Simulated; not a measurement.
# O2H2Na2, PBE: a self-consistent calculation at fixed positions

Program: an electronic-structure code (development build), plane waves with its own PAW datasets. The cell matches entry 2310820 of the Crystallography Open Database, at 1.018 times its volume per atom.

## Input

Lengths are in Å, energies in eV and positions fractional. Keys for the starting density, mixing and convergence are left out.

```yaml
crystal:
  lattice:
    - [3.364721, 0.0, 0.0]
    - [0.0, 3.46531, 0.0]
    - [1.28301, 0.0, 5.750654]
  atoms:
    - { symbol: O, position: [0.164, 0.25, 0.236] }
    - { symbol: O, position: [0.836, 0.75, 0.764] }
    - { symbol: H, position: [0.073, 0.25, 0.389] }
    - { symbol: H, position: [0.927, 0.75, 0.611] }
    - { symbol: Na, position: [0.32, 0.25, 0.821] }
    - { symbol: Na, position: [0.68, 0.75, 0.179] }
kpoints:
  mp_grid: { grid: [6, 5, 3], shift: [0.5, 0.0, 0.0] }
magnetization:
  spin_polarized: false
scf:
  occupations: { method: fermi_dirac, width: 0.0375 }
  lower_state_search: "off"
hamiltonian:
  pseudopotentials: { kind: paw }
  xc: pbe
basis:
  ecutwfc: 420
```

## Result

- Free energy: -4141.9968 eV per cell, -690.3328 eV per atom (its zero depends on the PAW datasets)
- Energy extrapolated to zero smearing: -4141.9968 eV per cell
- Valence electrons: 32
- k-points at the start of the run: 27
- Spin: not polarised

Electrons near each atom are the smooth valence density's integral over a sphere (radii in Å: O 0.95, H 0.66, Na 1.40). The spheres may overlap, only waves up to 11 Å⁻¹ are summed, and the values aren't ionic charges.

| Atom | Electrons |
|---|---|
| O 1 | 5.90 |
| O 2 | 5.90 |
| H 3 | 1.31 |
| H 4 | 1.31 |
| Na 5 | 8.36 |
| Na 6 | 8.36 |

Long-wave Fourier components of the smooth valence density, as its integral over the cell times exp(-iG·r), in electrons:

| h k l | d, Å | Re | Im |
|---|---|---|---|
| 0 0 1 | 5.751 | 6.80 | 0.00 |
| 1 0 0 | 3.284 | 0.14 | 0.00 |
| 1 0 1 | 3.164 | -0.14 | 0.00 |
| 0 1 1 | 2.968 | 2.18 | 0.00 |
| 0 1 -1 | 2.968 | -2.18 | 0.00 |
| 0 0 2 | 2.875 | -17.2 | 0.00 |
| 1 0 -1 | 2.617 | -5.44 | 0.00 |
| 1 0 2 | 2.443 | 7.24 | 0.00 |
| 1 1 0 | 2.384 | -17.6 | 0.00 |
| 1 -1 0 | 2.384 | 17.6 | 0.00 |
| 1 1 1 | 2.337 | -13.7 | 0.00 |
| 1 -1 1 | 2.337 | 13.7 | 0.00 |
| 0 1 2 | 2.213 | 8.52 | 0.00 |
| 0 1 -2 | 2.213 | -8.52 | 0.00 |

This state isn't known to be the ground state.
